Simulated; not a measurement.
# PrSr7F16, PBE +U: a self-consistent calculation at fixed positions

Program: an electronic-structure code (development build), plane waves with its own PAW datasets. The cell is a crystal's, with a point defect. It was generated, and needn't be a real material.

## Input

Lengths are in Å, energies in eV and positions fractional. Keys for the starting density, mixing and convergence are left out.

```yaml
crystal:
  lattice:
    - [0.0, 5.8393146, 5.8393146]
    - [5.8393146, 0.0, 5.8393146]
    - [5.8393146, 5.8393146, 0.0]
  atoms:
    - { symbol: Pr, position: [0.0, 0.0, 0.0], spin: 1.0 }
    - { symbol: Sr, position: [0.0, 0.0, 0.5] }
    - { symbol: Sr, position: [0.0, 0.5, 0.0] }
    - { symbol: Sr, position: [0.0, 0.5, 0.5] }
    - { symbol: Sr, position: [0.5, 0.0, 0.0] }
    - { symbol: Sr, position: [0.5, 0.0, 0.5] }
    - { symbol: Sr, position: [0.5, 0.5, 0.0] }
    - { symbol: Sr, position: [0.5, 0.5, 0.5] }
    - { symbol: F, position: [0.127073453, 0.127073453, 0.127073453] }
    - { symbol: F, position: [0.127073453, 0.127073453, 0.618779642] }
    - { symbol: F, position: [0.127073453, 0.618779642, 0.127073453] }
    - { symbol: F, position: [0.125, 0.625, 0.625] }
    - { symbol: F, position: [0.618779642, 0.127073453, 0.127073453] }
    - { symbol: F, position: [0.625, 0.125, 0.625] }
    - { symbol: F, position: [0.625, 0.625, 0.125] }
    - { symbol: F, position: [0.625, 0.625, 0.625] }
    - { symbol: F, position: [0.375, 0.375, 0.375] }
    - { symbol: F, position: [0.375, 0.375, 0.875] }
    - { symbol: F, position: [0.375, 0.875, 0.375] }
    - { symbol: F, position: [0.381220358, 0.872926547, 0.872926547] }
    - { symbol: F, position: [0.875, 0.375, 0.375] }
    - { symbol: F, position: [0.872926547, 0.381220358, 0.872926547] }
    - { symbol: F, position: [0.872926547, 0.872926547, 0.381220358] }
    - { symbol: F, position: [0.872926547, 0.872926547, 0.872926547] }
kpoints:
  mp_grid: { grid: [3, 3, 3], shift: [0.0, 0.0, 0.0] }
magnetization:
  spin_polarized: true
scf:
  occupations: { method: fermi_dirac }
hamiltonian:
  pseudopotentials: { kind: paw }
  xc: pbe
  hubbard:
    projectors: all-electron-ortho-atomic
    sites: [{ species: Pr, l: f, u_eff: 2.65 }]
basis:
  ecutwfc: 420
total_charge: 2
```

## Result

- Free energy: -44738.5892 eV per cell, -1864.1079 eV per atom (its zero depends on the PAW datasets)
- Energy extrapolated to zero smearing: -44738.3970 eV per cell
- Valence electrons: 193
- k-points at the start of the run: 14 (the crystal's symmetry wasn't imposed)
- Spin: collinear
- Total spin moment of the cell: about 1.7 μB

Electrons near each atom are the smooth valence density's integral over a sphere (radii in Å: Pr 1.40, Sr 1.40, F 0.96). The spheres may overlap, only waves up to 11 Å⁻¹ are summed, and the values aren't ionic charges. The spin moments are the program's own, from other spheres that don't overlap.

| Atom | Electrons | Spin moment, μB |
|---|---|---|
| Pr 1 | 10.00 | 1.79 |
| Sr 2 | 8.03 | 0.00 |
| Sr 3 | 8.03 | 0.00 |
| Sr 4 | 8.03 | 0.00 |
| Sr 5 | 8.03 | 0.00 |
| Sr 6 | 8.03 | 0.00 |
| Sr 7 | 8.03 | 0.00 |
| Sr 8 | 8.02 | 0.00 |
| F 9 | 6.69 | -0.01 |
| F 10 | 6.69 | -0.01 |
| F 11 | 6.69 | -0.01 |
| F 12 | 6.68 | -0.01 |
| F 13 | 6.69 | -0.01 |
| F 14 | 6.68 | -0.01 |
| F 15 | 6.68 | -0.01 |
| F 16 | 6.68 | -0.01 |
| F 17 | 6.68 | -0.01 |
| F 18 | 6.68 | -0.01 |
| F 19 | 6.68 | -0.01 |
| F 20 | 6.69 | -0.01 |
| F 21 | 6.68 | -0.01 |
| F 22 | 6.69 | -0.01 |
| F 23 | 6.69 | -0.01 |
| F 24 | 6.69 | -0.01 |

Eigenvalues of the Hubbard occupation matrices (spin up; spin down):

- Pr 1 4f: 0.01 0.01 0.01 0.01 0.05 0.84 0.99; 0.01 0.01 0.01 0.01 0.01 0.01 0.03

Long-wave Fourier components of the smooth valence density, as its integral over the cell times exp(-iG·r), in electrons:

| h k l | d, Å | Re | Im |
|---|---|---|---|
| 0 0 1 | 6.743 | 1.35 | 0.00 |
| 0 1 0 | 6.743 | 1.35 | 0.00 |
| 1 0 0 | 6.743 | 1.35 | 0.00 |
| 1 1 1 | 6.743 | 1.35 | 0.00 |
| 0 1 1 | 5.839 | 0.58 | 0.00 |
| 1 0 1 | 5.839 | 0.58 | 0.00 |
| 1 1 0 | 5.839 | 0.58 | 0.00 |
| 0 1 -1 | 4.129 | 1.46 | 0.00 |
| 1 0 -1 | 4.129 | 1.46 | 0.00 |
| 1 1 2 | 4.129 | 1.46 | 0.00 |
| 1 2 1 | 4.129 | 1.46 | 0.00 |
| 1 -1 0 | 4.129 | 1.46 | 0.00 |
| 2 1 1 | 4.129 | 1.46 | 0.00 |
| 0 1 2 | 3.521 | 0.98 | 0.00 |

This state isn't known to be the ground state. An open f shell has many self-consistent states, and a run often ends in a higher one.
